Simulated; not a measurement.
# RbO2Pr, PBE: a self-consistent calculation at fixed positions

Program: an electronic-structure code (development build), plane waves with its own PAW datasets. The cell is a known structure type with other elements put in, then strained and with its atoms displaced. It was generated, and needn't be a real material.

## Input

Lengths are in Å, energies in eV and positions fractional. Keys for the starting density, mixing and convergence are left out.

```yaml
crystal:
  lattice:
    - [1.862144, 3.22612, 0.017596]
    - [-1.863312, 3.226794, 0.018817]
    - [-0.001695, -2.115063, 6.373996]
  atoms:
    - { symbol: Rb, position: [0.024335, 0.992829, 0.014435] }
    - { symbol: O, position: [0.225367, 0.249384, 0.67908] }
    - { symbol: O, position: [0.759636, 0.747844, 0.29847] }
    - { symbol: Pr, position: [0.506021, 0.480576, 0.512496] }
kpoints:
  mp_grid: { grid: [6, 6, 3], shift: [0.5, 0.5, 0.5] }
magnetization:
  spin_polarized: false
scf:
  occupations: { method: fermi_dirac }
  lower_state_search: "off"
hamiltonian:
  pseudopotentials: { kind: paw }
  xc: pbe
basis:
  ecutwfc: 420
```

## Result

- Free energy: -11341.2417 eV per cell, -2835.3104 eV per atom (its zero depends on the PAW datasets)
- Energy extrapolated to zero smearing: -11341.0151 eV per cell
- Valence electrons: 34
- k-points at the start of the run: 54
- Spin: not polarised

Electrons near each atom are the smooth valence density's integral over a sphere (radii in Å: Rb 1.40, O 0.95, Pr 1.40). The spheres may overlap, only waves up to 11 Å⁻¹ are summed, and the values aren't ionic charges.

| Atom | Electrons |
|---|---|
| Rb 1 | 7.52 |
| O 2 | 5.63 |
| O 3 | 5.58 |
| Pr 4 | 10.46 |

Long-wave Fourier components of the smooth valence density, as its integral over the cell times exp(-iG·r), in electrons:

| h k l | d, Å | Re | Im |
|---|---|---|---|
| 0 0 1 | 6.386 | -7.38 | -0.18 |
| 0 0 2 | 3.193 | 3.61 | -2.75 |
| 0 1 0 | 3.185 | -1.59 | -0.53 |
| 1 0 0 | 3.184 | -0.60 | -0.39 |
| 1 1 -1 | 3.176 | 1.09 | -1.11 |
| 1 1 0 | 3.068 | 0.84 | -0.48 |
| 1 0 -1 | 3.053 | 1.11 | 0.17 |
| 0 1 -1 | 3.052 | 1.31 | 2.25 |
| 0 1 1 | 2.684 | 16.2 | 0.66 |
| 1 0 1 | 2.682 | 15.7 | -0.53 |
| 1 1 -2 | 2.662 | 14.8 | 0.80 |
| 1 1 1 | 2.482 | 2.42 | -0.17 |
| 1 0 -2 | 2.462 | 3.57 | -0.85 |
| 0 1 -2 | 2.461 | 4.27 | -1.16 |

This state isn't known to be the ground state.
